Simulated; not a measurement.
# F6ReS, PBE +U with spin-orbit coupling: a self-consistent calculation at fixed positions

Program: an electronic-structure code (development build), plane waves with its own PAW datasets. The cell is a known structure type with other elements put in, at an estimated volume. It was generated, and needn't be a real material.

## Input

Lengths are in Å, energies in eV and positions fractional. Keys for the starting density, mixing and convergence are left out.

```yaml
crystal:
  lattice:
    - [0.0, 4.099165, 4.099165]
    - [4.099165, 0.0, 4.099165]
    - [4.099165, 4.099165, 0.0]
  atoms:
    - { symbol: F, position: [0.24491, 0.24491, 0.75509] }
    - { symbol: F, position: [0.75509, 0.75509, 0.24491] }
    - { symbol: F, position: [0.75509, 0.24491, 0.24491] }
    - { symbol: F, position: [0.24491, 0.75509, 0.75509] }
    - { symbol: F, position: [0.24491, 0.75509, 0.24491] }
    - { symbol: F, position: [0.75509, 0.24491, 0.75509] }
    - { symbol: Re, position: [0.5, 0.5, 0.5], spin: 2, spin_axis: [-0.42193, -0.22661, -0.87785] }
    - { symbol: S, position: [0.0, 0.0, 0.0] }
kpoints:
  mp_grid: { grid: [4, 4, 4], shift: [0.0, 0.0, 0.0] }
magnetization:
  noncollinear: true
  spin_orbit: true
scf:
  occupations: { method: cold, width: 0.1931 }
hamiltonian:
  pseudopotentials: { kind: paw_fr }
  xc: pbe
  hubbard:
    projectors: all-electron-ortho-atomic
    sites: [{ species: Re, l: d, u: 1.75, j: 0.52 }]
total_charge: -1
basis:
  ecutwfc: 420
```

## Result

- Free energy: -16634.3308 eV per cell, -2079.2914 eV per atom (its zero depends on the PAW datasets)
- Energy extrapolated to zero smearing: -16634.3279 eV per cell
- Valence electrons: 64
- k-points at the start of the run: 36
- Spin: spinor wavefunctions
- Total spin moment of the cell: about (-2.5, -2.5, -2.5) μB

Electrons near each atom are the smooth valence density's integral over a sphere (radii in Å: F 0.96, Re 1.40, S 1.32). The spheres may overlap, only waves up to 11 Å⁻¹ are summed, and the values aren't ionic charges. The spin moments are the program's own, under a smooth weight round each atom that overlaps its neighbours', so an atom can show some of a neighbour's spin and they needn't add up to the total.

| Atom | Electrons | Spin moment (x, y, z), μB |
|---|---|---|
| F 1 | 6.71 | -0.16, -0.15, -0.15 |
| F 2 | 6.71 | -0.16, -0.15, -0.15 |
| F 3 | 6.71 | -0.15, -0.15, -0.15 |
| F 4 | 6.71 | -0.15, -0.15, -0.15 |
| F 5 | 6.71 | -0.16, -0.15, -0.15 |
| F 6 | 6.71 | -0.16, -0.15, -0.15 |
| Re 7 | 13.52 | -1.19, -1.17, -1.18 |
| S 8 | 5.33 | -0.46, -0.46, -0.46 |

Eigenvalues of the Hubbard occupation matrices (spin and orbital together):

- Re 7 5d: 0.12 0.13 0.18 0.28 0.32 0.48 0.56 0.99 0.99 0.99

Long-wave Fourier components of the smooth valence density, as its integral over the cell times exp(-iG·r), in electrons:

| h k l | d, Å | Re | Im |
|---|---|---|---|
| 0 0 1 | 4.733 | -5.99 | 0.00 |
| 0 1 0 | 4.733 | -5.99 | 0.00 |
| 1 0 0 | 4.733 | -5.99 | 0.00 |
| 1 1 1 | 4.733 | -5.99 | 0.00 |
| 0 1 1 | 4.099 | 26.3 | 0.00 |
| 1 0 1 | 4.099 | 26.3 | 0.00 |
| 1 1 0 | 4.099 | 26.3 | 0.00 |
| 0 1 -1 | 2.898 | -0.59 | 0.00 |
| 1 0 -1 | 2.898 | -0.59 | 0.00 |
| 1 1 2 | 2.898 | -0.57 | 0.00 |
| 1 2 1 | 2.898 | -0.57 | 0.00 |
| 1 -1 0 | 2.898 | -0.59 | 0.00 |
| 2 1 1 | 2.898 | -0.57 | 0.00 |
| 0 1 2 | 2.472 | -5.19 | 0.00 |

This state isn't known to be the ground state.
